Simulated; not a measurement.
# NiMn3N, PBE +U: a self-consistent calculation at fixed positions

Program: an electronic-structure code (development build), plane waves with its own PAW datasets. The cell is strained, with displaced atoms. It was generated, and needn't be a real material.

## Input

Lengths are in Å, energies in eV and positions fractional. Keys for the starting density, mixing and convergence are left out.

```yaml
crystal:
  lattice:
    - [3.798384, 0.003388, -0.020481]
    - [0.003388, 3.788783, -0.008116]
    - [-0.020481, -0.008116, 3.758717]
  atoms:
    - { symbol: Ni, position: [0.991235, 0.010083, 0.017486], spin: -2.0 }
    - { symbol: Mn, position: [0.005609, 0.498989, 0.475456], spin: 4.5 }
    - { symbol: Mn, position: [0.491621, 0.983329, 0.49233], spin: 4.5 }
    - { symbol: Mn, position: [0.500166, 0.536478, 0.982452], spin: 4.5 }
    - { symbol: "N", position: [0.482395, 0.495865, 0.503935] }
kpoints:
  mp_grid: { grid: [5, 5, 5], shift: [0.0, 0.0, 0.5] }
magnetization:
  spin_polarized: true
scf:
  occupations: { method: fermi_dirac, width: 0.0284 }
hamiltonian:
  pseudopotentials: { kind: paw }
  xc: pbe
  hubbard:
    projectors: all-electron-ortho-atomic
    sites:
      - { species: Mn, l: d, u_eff: 2.59 }
      - { species: Ni, l: d, u_eff: 6.54 }
    double_counting: amf
basis:
  ecutwfc: 420
```

## Result

- Free energy: -17922.7223 eV per cell, -3584.5445 eV per atom (its zero depends on the PAW datasets)
- Energy extrapolated to zero smearing: -17922.7208 eV per cell
- Valence electrons: 68
- k-points at the start of the run: 63
- Spin: collinear
- Total spin moment of the cell: about 2.0 μB

Electrons near each atom are the smooth valence density's integral over a sphere (radii in Å: Ni 1.38, Mn 1.40, N 1.02). The spheres may overlap, only waves up to 11 Å⁻¹ are summed, and the values aren't ionic charges. The spin moments are the program's own, from other spheres that don't overlap.

| Atom | Electrons | Spin moment, μB |
|---|---|---|
| Ni 1 | 17.61 | -0.71 |
| Mn 2 | 15.26 | 2.27 |
| Mn 3 | 15.31 | 0.23 |
| Mn 4 | 15.33 | -0.06 |
| N 5 | 5.41 | -0.04 |

Long-wave Fourier components of the smooth valence density, as the integral over the cell of the density times exp(-iG·r), in electrons:

| h k l | d, Å | Re | Im |
|---|---|---|---|
| 1 0 0 | 3.798 | -0.68 | -0.64 |
| 0 1 0 | 3.789 | -0.44 | 2.81 |
| 0 0 1 | 3.759 | -0.63 | -2.62 |
| 1 0 -1 | 2.686 | 6.18 | 5.51 |
| 1 1 0 | 2.685 | 5.94 | -3.13 |
| 1 -1 0 | 2.680 | 5.76 | 4.89 |
| 0 1 -1 | 2.674 | 6.55 | 2.01 |
| 0 1 1 | 2.663 | 6.00 | -1.01 |
| 1 0 1 | 2.657 | 6.16 | -1.67 |
| 1 1 -1 | 2.196 | 32.6 | -2.59 |
| 1 -1 -1 | 2.187 | 32.7 | 0.80 |
| 1 -1 1 | 2.177 | 32.5 | 3.51 |
| 1 1 1 | 2.174 | 32.7 | 0.11 |
| 2 0 0 | 1.899 | 32.9 | 1.73 |

This state isn't known to be the ground state.
